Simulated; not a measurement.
# Bi6Cl2O7F, r2SCAN: a self-consistent calculation at fixed positions

Program: an electronic-structure code (development build), plane waves with its own PAW datasets. The cell is a crystal's, with a point defect. It was generated, and needn't be a real material.

## Input

Lengths are in Å, energies in eV and positions fractional. Keys for the starting density, mixing and convergence are left out.

```yaml
crystal:
  lattice:
    - [0.008444, 5.721143, -0.042651]
    - [5.527652, 0.008515, 0.130076]
    - [-2.732072, 2.926791, -9.726187]
  atoms:
    - { symbol: Bi, position: [0.699028, 0.247723, 0.995946] }
    - { symbol: Bi, position: [0.287536, 0.753878, 0.999595] }
    - { symbol: Bi, position: [0.342919, 0.079519, 0.713726] }
    - { symbol: Bi, position: [0.056658, 0.427975, 0.293355] }
    - { symbol: Bi, position: [0.637739, 0.938441, 0.298668] }
    - { symbol: Bi, position: [0.946518, 0.559646, 0.703093] }
    - { symbol: Cl, position: [0.493376, 0.509303, 0.505439] }
    - { symbol: Cl, position: [0.007056, 0.995841, 0.495751] }
    - { symbol: O, position: [0.13279, 0.403907, 0.814832] }
    - { symbol: O, position: [0.942231, 0.087907, 0.189226] }
    - { symbol: O, position: [0.884826, 0.607109, 0.183375] }
    - { symbol: O, position: [0.051025, 0.885436, 0.815675] }
    - { symbol: O, position: [0.622889, 0.528171, 0.868098] }
    - { symbol: O, position: [0.492903, 0.977477, 0.131105] }
    - { symbol: O, position: [0.367199, 0.480481, 0.132357] }
    - { symbol: F, position: [0.494925, 0.017961, 0.876003] }
kpoints:
  mp_grid: { grid: [4, 4, 2], shift: [0.5, 0.5, 0.5] }
magnetization:
  spin_polarized: false
scf:
  occupations: { method: fermi_dirac }
  lower_state_search: "off"
hamiltonian:
  pseudopotentials: { kind: paw }
  xc: r2scan
basis:
  ecutwfc: 500
```

## Result

- Free energy: -81422.1959 eV per cell, -5088.8872 eV per atom (its zero depends on the PAW datasets)
- Energy extrapolated to zero smearing: -81422.1395 eV per cell
- Valence electrons: 153
- k-points at the start of the run: 16
- Spin: not polarised

Electrons near each atom are the smooth valence density's integral over a sphere (radii in Å: Bi 1.40, Cl 1.28, O 0.95, F 0.96). The spheres may overlap, only waves up to 11 Å⁻¹ are summed, and the values aren't ionic charges.

| Atom | Electrons |
|---|---|
| Bi 1 | 12.62 |
| Bi 2 | 12.64 |
| Bi 3 | 12.87 |
| Bi 4 | 12.79 |
| Bi 5 | 12.76 |
| Bi 6 | 12.83 |
| Cl 7 | 6.19 |
| Cl 8 | 6.19 |
| O 9 | 5.75 |
| O 10 | 5.71 |
| O 11 | 5.68 |
| O 12 | 5.71 |
| O 13 | 5.69 |
| O 14 | 5.67 |
| O 15 | 5.68 |
| F 16 | 6.81 |

Long-wave Fourier components of the smooth valence density, as its integral over the cell times exp(-iG·r), in electrons:

| h k l | d, Å | Re | Im |
|---|---|---|---|
| 0 0 1 | 9.637 | 25.5 | 1.02 |
| 1 0 1 | 5.506 | -0.38 | -1.34 |
| 1 0 0 | 5.462 | 0.23 | -2.76 |
| 0 1 -1 | 5.343 | 0.79 | 1.65 |
| 0 1 0 | 5.285 | 1.10 | -0.07 |
| 0 0 2 | 4.819 | -21.0 | 2.58 |
| 1 0 2 | 4.304 | -27.2 | -1.43 |
| 1 0 -1 | 4.241 | -27.1 | -0.18 |
| 0 1 -2 | 4.234 | 0.27 | -1.41 |
| 0 1 1 | 4.148 | 2.12 | -0.67 |
| 1 1 0 | 3.982 | -14.3 | 1.37 |
| 1 -1 1 | 3.969 | 11.7 | -1.16 |
| 1 -1 2 | 3.703 | -8.04 | -2.33 |
| 1 1 -1 | 3.686 | 6.70 | 1.73 |

This state isn't known to be the ground state.
